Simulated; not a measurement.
# MnZrF6, PBE: a self-consistent calculation at fixed positions

Program: an electronic-structure code (development build), plane waves with its own PAW datasets. The cell is a known structure type with other elements put in, then strained and with its atoms displaced. It was generated, and needn't be a real material.

## Input

Lengths are in Å, energies in eV and positions fractional. Keys for the starting density, mixing and convergence are left out.

```yaml
crystal:
  lattice:
    - [5.436311, 0.007797, 0.034433]
    - [-2.711403, 4.776737, -0.032716]
    - [0.026188, -3.203039, 4.906358]
  atoms:
    - { symbol: Mn, position: [0.496812, 0.008006, 0.505637] }
    - { symbol: Zr, position: [0.995059, 0.977006, 0.994477] }
    - { symbol: F, position: [0.347681, 0.49489, 0.250571] }
    - { symbol: F, position: [0.764992, 0.150341, 0.26856] }
    - { symbol: F, position: [0.119772, 0.871292, 0.235142] }
    - { symbol: F, position: [0.654947, 0.536036, 0.773723] }
    - { symbol: F, position: [0.232291, 0.880123, 0.748858] }
    - { symbol: F, position: [0.835166, 0.07724, 0.759071] }
kpoints:
  mp_grid: { grid: [4, 5, 4], shift: [0.0, 0.5, 0.5] }
magnetization:
  spin_polarized: false
scf:
  occupations: { method: fermi_dirac }
  lower_state_search: "off"
hamiltonian:
  pseudopotentials: { kind: paw }
  xc: pbe
basis:
  ecutwfc: 420
```

## Result

- Free energy: -12938.4490 eV per cell, -1617.3061 eV per atom (its zero depends on the PAW datasets)
- Energy extrapolated to zero smearing: -12938.3134 eV per cell
- Valence electrons: 69
- k-points at the start of the run: 40
- Spin: not polarised

Electrons near each atom are the smooth valence density's integral over a sphere (radii in Å: Mn 1.40, Zr 1.40, F 0.96). The spheres may overlap, only waves up to 11 Å⁻¹ are summed, and the values aren't ionic charges.

| Atom | Electrons |
|---|---|
| Mn 1 | 14.05 |
| Zr 2 | 10.46 |
| F 3 | 6.69 |
| F 4 | 6.68 |
| F 5 | 6.72 |
| F 6 | 6.76 |
| F 7 | 6.73 |
| F 8 | 6.71 |

Long-wave Fourier components of the smooth valence density, as its integral over the cell times exp(-iG·r), in electrons:

| h k l | d, Å | Re | Im |
|---|---|---|---|
| 0 0 1 | 4.896 | -3.01 | 0.65 |
| 0 1 -1 | 4.555 | -1.30 | -0.35 |
| 1 0 0 | 4.514 | -2.23 | 1.23 |
| 1 -1 0 | 4.475 | -3.95 | -1.83 |
| 1 -1 1 | 3.996 | 26.1 | 0.45 |
| 0 1 0 | 3.994 | 24.7 | 2.45 |
| 1 0 -1 | 3.963 | 26.4 | 1.70 |
| 0 1 -2 | 2.921 | 9.01 | -0.07 |
| 1 0 1 | 2.912 | 9.30 | -0.72 |
| 1 -1 -1 | 2.878 | 11.5 | -2.59 |
| 1 1 -1 | 2.753 | 2.76 | 2.22 |
| 1 -2 1 | 2.746 | -0.78 | 0.39 |
| 2 -1 0 | 2.718 | 1.21 | -1.27 |
| 1 -1 2 | 2.510 | -6.02 | 0.09 |

This state isn't known to be the ground state.
